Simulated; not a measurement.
# Ga14Cs2, PBEsol: a self-consistent calculation at fixed positions

Program: an electronic-structure code (development build), plane waves with its own PAW datasets. The cell is a known structure type with other elements put in, then strained and with its atoms displaced. It was generated, and needn't be a real material.

## Input

Lengths are in Å, energies in eV and positions fractional. Keys for the starting density, mixing and convergence are left out.

```yaml
crystal:
  lattice:
    - [5.94699, 3.239425, 0.240365]
    - [5.873022, -3.111362, 0.125646]
    - [-2.304088, -3.362088, -9.524968]
  atoms:
    - { symbol: Ga, position: [0.721355, 0.203948, 0.549485] }
    - { symbol: Ga, position: [0.244321, 0.808389, 0.430081] }
    - { symbol: Ga, position: [0.581806, 0.469817, 0.134338] }
    - { symbol: Ga, position: [0.407648, 0.547574, 0.87282] }
    - { symbol: Ga, position: [0.480111, 0.220304, 0.25831] }
    - { symbol: Ga, position: [0.497449, 0.799509, 0.728003] }
    - { symbol: Ga, position: [0.517345, 0.205778, 0.722682] }
    - { symbol: Ga, position: [0.096733, 0.199411, 0.268856] }
    - { symbol: Ga, position: [0.496208, 0.774318, 0.272999] }
    - { symbol: Ga, position: [0.953358, 0.753823, 0.738202] }
    - { symbol: Cs, position: [0.130468, 0.203158, 0.918541] }
    - { symbol: Cs, position: [0.8878, 0.807133, 0.076948] }
    - { symbol: Ga, position: [0.842797, 0.832197, 0.437265] }
    - { symbol: Ga, position: [0.741835, 0.579067, 0.556831] }
    - { symbol: Ga, position: [0.146413, 0.180591, 0.563197] }
    - { symbol: Ga, position: [0.265756, 0.412171, 0.443684] }
kpoints:
  mp_grid: { grid: [4, 4, 2], shift: [0.5, 0.0, 0.5] }
magnetization:
  spin_polarized: false
scf:
  occupations: { method: fermi_dirac }
  lower_state_search: "off"
hamiltonian:
  pseudopotentials: { kind: paw }
  xc: pbesol
basis:
  ecutwfc: 420
```

## Result

- Free energy: -63577.5039 eV per cell, -3973.5940 eV per atom (its zero depends on the PAW datasets)
- Energy extrapolated to zero smearing: -63577.4591 eV per cell
- Valence electrons: 200
- k-points at the start of the run: 16
- Spin: not polarised

Electrons near each atom are the smooth valence density's integral over a sphere (radii in Å: Ga 1.40, Cs 1.40). The spheres may overlap, only waves up to 11 Å⁻¹ are summed, and the values aren't ionic charges.

| Atom | Electrons |
|---|---|
| Ga 1 | 12.19 |
| Ga 2 | 12.14 |
| Ga 3 | 12.13 |
| Ga 4 | 12.11 |
| Ga 5 | 12.03 |
| Ga 6 | 11.98 |
| Ga 7 | 12.09 |
| Ga 8 | 12.08 |
| Ga 9 | 12.17 |
| Ga 10 | 12.05 |
| Cs 11 | 6.72 |
| Cs 12 | 6.72 |
| Ga 13 | 12.24 |
| Ga 14 | 12.26 |
| Ga 15 | 12.25 |
| Ga 16 | 12.31 |

Long-wave Fourier components of the smooth valence density, as its integral over the cell times exp(-iG·r), in electrons:

| h k l | d, Å | Re | Im |
|---|---|---|---|
| 0 0 1 | 9.389 | -47.2 | -1.69 |
| 1 1 0 | 5.705 | 0.65 | 1.43 |
| 1 0 -1 | 5.594 | -1.85 | -3.22 |
| 1 1 -1 | 5.566 | 22.1 | 2.14 |
| 0 1 0 | 5.436 | -5.88 | 0.34 |
| 0 1 1 | 5.159 | -20.2 | 0.99 |
| 1 0 0 | 5.129 | -25.9 | -4.60 |
| 0 0 2 | 4.694 | -11.7 | 0.72 |
| 1 0 -2 | 4.537 | -1.44 | 1.48 |
| 1 1 1 | 4.391 | 1.12 | -2.36 |
| 0 1 -1 | 4.352 | -2.10 | 3.39 |
| 1 1 -2 | 4.207 | 24.1 | 0.10 |
| 0 1 2 | 3.953 | -27.5 | -1.24 |
| 1 0 1 | 3.870 | -19.5 | 0.45 |

This state isn't known to be the ground state.
